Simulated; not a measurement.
# Ta2O5, BLYP: a self-consistent calculation at fixed positions

Program: an electronic-structure code (development build), plane waves with its own PAW datasets. The cell is strained, with displaced atoms. It was generated, and needn't be a real material.

## Input

Lengths are in Å, energies in eV and positions fractional. Keys for the starting density, mixing and convergence are left out.

```yaml
crystal:
  lattice:
    - [2.64388952, 2.35794646, 0.00876306]
    - [2.66205917, -2.37815034, -0.0024625]
    - [1.84976782, -0.02035254, -5.60527463]
  atoms:
    - { symbol: Ta, position: [0.22271521, 0.21648094, 0.73378619] }
    - { symbol: Ta, position: [0.78077172, 0.78269282, 0.27111675] }
    - { symbol: O, position: [0.34926297, 0.02536608, 0.06306884] }
    - { symbol: O, position: [0.9696177, 0.63945725, 0.9393603] }
    - { symbol: O, position: [0.77298794, 0.40838826, 0.67290635] }
    - { symbol: O, position: [0.60153751, 0.23750548, 0.31365768] }
    - { symbol: O, position: [0.19714267, 0.79774364, 0.50036864] }
kpoints:
  mp_grid: { grid: [5, 5, 3], shift: [0.5, 0.0, 0.0] }
magnetization:
  spin_polarized: false
scf:
  occupations: { method: fermi_dirac, width: 0.1129 }
  lower_state_search: "off"
hamiltonian:
  pseudopotentials: { kind: paw }
  xc: blyp
basis:
  ecutwfc: 420
```

## Result

- Free energy: -22760.9863 eV per cell, -3251.5695 eV per atom (its zero depends on the PAW datasets)
- Energy extrapolated to zero smearing: -22760.9832 eV per cell
- Valence electrons: 56
- k-points at the start of the run: 38
- Spin: not polarised

Electrons near each atom are the smooth valence density's integral over a sphere (radii in Å: Ta 1.40, O 0.95). The spheres may overlap, only waves up to 11 Å⁻¹ are summed, and the values aren't ionic charges.

| Atom | Electrons |
|---|---|
| Ta 1 | 11.81 |
| Ta 2 | 11.86 |
| O 3 | 5.77 |
| O 4 | 5.74 |
| O 5 | 5.97 |
| O 6 | 5.98 |
| O 7 | 5.80 |

Long-wave Fourier components of the smooth valence density, as its integral over the cell times exp(-iG·r), in electrons:

| h k l | d, Å | Re | Im |
|---|---|---|---|
| 0 0 1 | 5.607 | -2.28 | -0.24 |
| 0 1 0 | 3.462 | 2.47 | 0.14 |
| 1 0 0 | 3.442 | 2.98 | 0.04 |
| 0 1 1 | 3.283 | 11.3 | -5.78 |
| 1 0 1 | 3.253 | 11.3 | 5.03 |
| 0 0 2 | 2.804 | -6.45 | -0.20 |
| 0 1 -1 | 2.695 | -6.42 | 6.99 |
| 1 0 -1 | 2.692 | -7.14 | -7.63 |
| 1 1 1 | 2.626 | -1.76 | -0.69 |
| 1 1 0 | 2.520 | -7.58 | -0.34 |
| 0 1 2 | 2.456 | -2.16 | 8.14 |
| 1 0 2 | 2.438 | -1.12 | -7.63 |
| 1 -1 0 | 2.368 | -2.02 | -14.7 |
| 1 1 2 | 2.257 | -3.50 | -0.60 |

This state isn't known to be the ground state.
